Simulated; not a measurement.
# ZrGaNi2, PBE: a self-consistent calculation at fixed positions

Program: an electronic-structure code (development build), plane waves with its own PAW datasets. The cell matches entry 1522464 of the Crystallography Open Database, at 1.000 times its volume per atom.

## Input

Lengths are in Å, energies in eV and positions fractional. Keys for the starting density, mixing and convergence are left out.

```yaml
crystal:
  lattice:
    - [0.0, 3.051372, 3.051372]
    - [3.051372, 0.0, 3.051372]
    - [3.051372, 3.051372, 0.0]
  atoms:
    - { symbol: Zr, position: [0.5, 0.5, 0.5] }
    - { symbol: Ga, position: [0.0, 0.0, 0.0] }
    - { symbol: Ni, position: [0.25, 0.25, 0.25] }
    - { symbol: Ni, position: [0.75, 0.75, 0.75] }
kpoints:
  mp_grid: { grid: [5, 5, 5], shift: [0.0, 0.0, 0.0] }
magnetization:
  spin_polarized: false
scf:
  occupations: { method: fermi_dirac }
  lower_state_search: "off"
hamiltonian:
  pseudopotentials: { kind: paw }
  xc: pbe
basis:
  ecutwfc: 420
```

## Result

- Free energy: -19648.5021 eV per cell, -4912.1255 eV per atom (its zero depends on the PAW datasets)
- Energy extrapolated to zero smearing: -19648.4459 eV per cell
- Valence electrons: 61
- k-points at the start of the run: 10
- Spin: not polarised

Electrons near each atom are the smooth valence density's integral over a sphere (radii in Å: Zr 1.40, Ga 1.40, Ni 1.38). The spheres may overlap, only waves up to 11 Å⁻¹ are summed, and the values aren't ionic charges.

| Atom | Electrons |
|---|---|
| Zr 1 | 10.29 |
| Ga 2 | 12.28 |
| Ni 3 | 17.80 |
| Ni 4 | 17.80 |

Long-wave Fourier components of the smooth valence density, as its integral over the cell times exp(-iG·r), in electrons:

| h k l | d, Å | Re | Im |
|---|---|---|---|
| 0 0 1 | 3.523 | 2.85 | 0.00 |
| 0 1 0 | 3.523 | 2.85 | 0.00 |
| 1 0 0 | 3.523 | 2.85 | 0.00 |
| 1 1 1 | 3.523 | 2.85 | 0.00 |
| 0 1 1 | 3.051 | -12.3 | 0.00 |
| 1 0 1 | 3.051 | -12.3 | 0.00 |
| 1 1 0 | 3.051 | -12.3 | 0.00 |
| 0 1 -1 | 2.158 | 33.2 | 0.00 |
| 1 0 -1 | 2.158 | 33.2 | 0.00 |
| 1 1 2 | 2.158 | 33.2 | 0.00 |
| 1 2 1 | 2.158 | 33.2 | 0.00 |
| 1 -1 0 | 2.158 | 33.2 | 0.00 |
| 2 1 1 | 2.158 | 33.2 | 0.00 |
| 0 1 2 | 1.840 | 3.84 | 0.00 |

This state isn't known to be the ground state.
